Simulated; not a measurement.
# MnBa2TeO6, r2SCAN +U: a self-consistent calculation at fixed positions

Program: an electronic-structure code (development build), plane waves with its own PAW datasets. The cell is strained, with displaced atoms. It was generated, and needn't be a real material.

## Input

Lengths are in Å, energies in eV and positions fractional. Keys for the starting density, mixing and convergence are left out.

```yaml
crystal:
  lattice:
    - [3.042728, 1.729439, 4.85382]
    - [-2.836982, 1.657735, 4.753145]
    - [0.040775, -3.307881, 4.775436]
  atoms:
    - { symbol: Mn, position: [0.010974, 0.967941, 0.983655] }
    - { symbol: Ba, position: [0.297743, 0.272716, 0.206372] }
    - { symbol: Ba, position: [0.752654, 0.758192, 0.760704] }
    - { symbol: Te, position: [0.51012, 0.516256, 0.468887] }
    - { symbol: O, position: [0.724065, 0.736107, 0.296856] }
    - { symbol: O, position: [0.268589, 0.743455, 0.756903] }
    - { symbol: O, position: [0.718473, 0.285954, 0.738764] }
    - { symbol: O, position: [0.736635, 0.275851, 0.23454] }
    - { symbol: O, position: [0.277688, 0.230353, 0.72449] }
    - { symbol: O, position: [0.283529, 0.748233, 0.228279] }
kpoints:
  mp_grid: { grid: [4, 4, 4], shift: [0.5, 0.0, 0.0] }
magnetization:
  spin_polarized: true
scf:
  occupations: { method: fermi_dirac, width: 0.0601 }
hamiltonian:
  pseudopotentials: { kind: paw }
  xc: r2scan
  hubbard:
    projectors: all-electron-ortho-atomic
    sites: [{ species: Mn, l: d, u_eff: 4.57 }]
basis:
  ecutwfc: 500
```

## Result

- Free energy: -26244.3275 eV per cell, -2624.4328 eV per atom (its zero depends on the PAW datasets)
- Energy extrapolated to zero smearing: -26244.3275 eV per cell
- Valence electrons: 87
- k-points at the start of the run: 32
- Spin: collinear
- Total spin moment of the cell: about 5.0 μB

Electrons near each atom are the smooth valence density's integral over a sphere (radii in Å: Mn 1.40, Ba 1.40, Te 1.40, O 0.95). The spheres may overlap, only waves up to 11 Å⁻¹ are summed, and the values aren't ionic charges. The spin moments are the program's own, from other spheres that don't overlap.

| Atom | Electrons | Spin moment, μB |
|---|---|---|
| Mn 1 | 14.34 | 3.90 |
| Ba 2 | 7.42 | 0.00 |
| Ba 3 | 7.39 | 0.00 |
| Te 4 | 15.02 | 0.02 |
| O 5 | 5.86 | 0.03 |
| O 6 | 5.77 | 0.03 |
| O 7 | 5.74 | 0.03 |
| O 8 | 5.75 | 0.02 |
| O 9 | 5.66 | 0.02 |
| O 10 | 5.76 | 0.03 |

Eigenvalues of the Hubbard occupation matrices (spin up; spin down):

- Mn 1 3d: 0.96 0.98 1.00 1.00 1.00; 0.03 0.04 0.04 0.06 0.09

Long-wave Fourier components of the smooth valence density, as the integral over the cell of the density times exp(-iG·r), in electrons:

| h k l | d, Å | Re | Im |
|---|---|---|---|
| 1 0 0 | 4.878 | -6.71 | 0.17 |
| 1 1 1 | 4.792 | 1.20 | 2.52 |
| 0 0 1 | 4.707 | 1.25 | -0.53 |
| 0 1 0 | 4.699 | -2.60 | 3.88 |
| 1 0 1 | 4.159 | 22.9 | 0.83 |
| 1 1 0 | 4.125 | 23.2 | -0.64 |
| 0 1 1 | 4.103 | 21.9 | 5.27 |
| 2 1 1 | 2.991 | 16.7 | -1.35 |
| 1 -1 0 | 2.938 | 16.8 | -5.01 |
| 1 0 -1 | 2.930 | 16.1 | -6.73 |
| 1 1 2 | 2.904 | 15.2 | 4.13 |
| 1 2 1 | 2.889 | 15.2 | 0.82 |
| 0 1 -1 | 2.869 | 15.9 | -3.19 |
| 2 0 1 | 2.543 | 1.87 | -0.60 |

This state isn't known to be the ground state.
